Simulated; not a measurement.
# Cl2Li2, a composed functional: a self-consistent calculation at fixed positions

Program: an electronic-structure code (development build), plane waves with its own PAW datasets. The cell is a known structure type with other elements put in, at an estimated volume. It was generated, and needn't be a real material.

## Input

Lengths are in Å, energies in eV and positions fractional. Keys for the starting density, mixing and convergence are left out.

```yaml
crystal:
  lattice:
    - [-2.317662, 3.066016, 3.448824]
    - [4.635325, 0.0, 0.0]
    - [2.317662, 3.066016, -3.448824]
  atoms:
    - { symbol: Cl, position: [0.1269, 0.0, 0.1269] }
    - { symbol: Cl, position: [0.8731, 0.0, 0.8731] }
    - { symbol: Li, position: [0.736, 0.236, 0.264] }
    - { symbol: Li, position: [0.264, 0.764, 0.736] }
kpoints:
  mp_grid: { grid: [2, 3, 2], shift: [0, 0, 0] }
magnetization:
  spin_polarized: false
scf:
  occupations: { method: fermi_dirac }
hamiltonian:
  pseudopotentials: { kind: paw }
  xc:
    exchange: pbe
    correlation: pbe
    exx: { coeff: 0.374, omega: 0.253 }
basis:
  ecutwfc: 420
```

## Result

The hybrid ran on the mesh above. Its free energy and density were then corrected to a 4×5×4 mesh, by adding the change that a PBE run showed between the two meshes.

- Free energy: -2563.6924 eV per cell, -640.9231 eV per atom (its zero depends on the PAW datasets)
- Valence electrons: 20
- k-points at the start of the run: 6
- Spin: not polarised

Electrons near each atom are the smooth valence density's integral over a sphere (radii in Å: Cl 1.28, Li 1.40). The spheres may overlap, only waves up to 11 Å⁻¹ are summed, and the values aren't ionic charges.

| Atom | Electrons |
|---|---|
| Cl 1 | 7.28 |
| Cl 2 | 7.28 |
| Li 3 | 2.36 |
| Li 4 | 2.36 |

Long-wave Fourier components of the smooth valence density, as its integral over the cell times exp(-iG·r), in electrons:

| h k l | d, Å | Re | Im |
|---|---|---|---|
| 0 0 1 | 4.583 | 6.57 | 0.00 |
| 1 0 0 | 4.583 | 6.57 | 0.00 |
| 0 1 0 | 3.847 | 9.28 | 0.00 |
| 1 -1 -1 | 3.847 | 9.29 | 0.00 |
| 0 1 1 | 3.698 | 2.15 | 0.00 |
| 1 -1 0 | 3.698 | 2.15 | 0.00 |
| 1 0 -1 | 3.449 | 4.53 | 0.00 |
| 1 0 1 | 3.066 | 3.32 | 0.00 |
| 1 -1 -2 | 2.522 | 6.87 | 0.00 |
| 2 -1 -1 | 2.522 | 6.87 | 0.00 |
| 0 1 -1 | 2.522 | 6.87 | 0.00 |
| 1 1 0 | 2.522 | 6.87 | 0.00 |
| 0 1 2 | 2.398 | 0.19 | 0.00 |
| 2 -1 0 | 2.398 | 0.19 | 0.00 |

This state isn't known to be the ground state.
